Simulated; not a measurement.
# Br2H2Sc2, r2SCAN: a self-consistent calculation at fixed positions

Program: an electronic-structure code (development build), plane waves with its own PAW datasets. The cell is a known structure type with other elements put in, at an estimated volume. It was generated, and needn't be a real material.

## Input

Lengths are in Å, energies in eV and positions fractional. Keys for the starting density, mixing and convergence are left out.

```yaml
crystal:
  lattice:
    - [3.552562, 0.0, 0.0]
    - [0.0, 3.956597, 0.0]
    - [0.0, 0.0, 8.705054]
  atoms:
    - { symbol: Br, position: [0.25, 0.25, 0.16758] }
    - { symbol: Br, position: [0.75, 0.75, 0.83242] }
    - { symbol: H, position: [0.75, 0.75, 0.4679] }
    - { symbol: H, position: [0.25, 0.25, 0.5321] }
    - { symbol: Sc, position: [0.75, 0.25, 0.39341] }
    - { symbol: Sc, position: [0.25, 0.75, 0.60659] }
kpoints:
  mp_grid: { grid: [5, 5, 2], shift: [0.5, 0.0, 0.0] }
magnetization:
  spin_polarized: false
scf:
  occupations: { method: fermi_dirac }
  lower_state_search: "off"
hamiltonian:
  pseudopotentials: { kind: paw }
  xc: r2scan
basis:
  ecutwfc: 500
```

## Result

- Free energy: -9905.1240 eV per cell, -1650.8540 eV per atom (its zero depends on the PAW datasets)
- Energy extrapolated to zero smearing: -9905.0666 eV per cell
- Valence electrons: 38
- k-points at the start of the run: 18
- Spin: not polarised

Electrons near each atom are the smooth valence density's integral over a sphere (radii in Å: Br 1.40, H 0.66, Sc 1.40). The spheres may overlap, only waves up to 11 Å⁻¹ are summed, and the values aren't ionic charges.

| Atom | Electrons |
|---|---|
| Br 1 | 6.13 |
| Br 2 | 6.13 |
| H 3 | 0.70 |
| H 4 | 0.70 |
| Sc 5 | 9.53 |
| Sc 6 | 9.53 |

Long-wave Fourier components of the smooth valence density, as its integral over the cell times exp(-iG·r), in electrons:

| h k l | d, Å | Re | Im |
|---|---|---|---|
| 0 0 1 | 8.705 | -11.3 | 0.00 |
| 0 0 2 | 4.353 | 0.63 | 0.00 |
| 0 1 1 | 3.602 | -15.3 | 0.00 |
| 0 1 -1 | 3.602 | 15.3 | 0.00 |
| 1 0 1 | 3.289 | 2.63 | 0.00 |
| 1 0 -1 | 3.289 | -2.63 | 0.00 |
| 0 1 2 | 2.928 | 6.85 | 0.00 |
| 0 1 -2 | 2.928 | -6.85 | 0.00 |
| 0 0 3 | 2.902 | -1.52 | 0.00 |
| 1 0 2 | 2.752 | -15.9 | 0.00 |
| 1 0 -2 | 2.752 | 15.9 | 0.00 |
| 1 1 0 | 2.643 | 5.64 | 0.00 |
| 1 -1 0 | 2.643 | -5.64 | 0.00 |
| 1 1 1 | 2.529 | -9.09 | 0.00 |

This state isn't known to be the ground state.
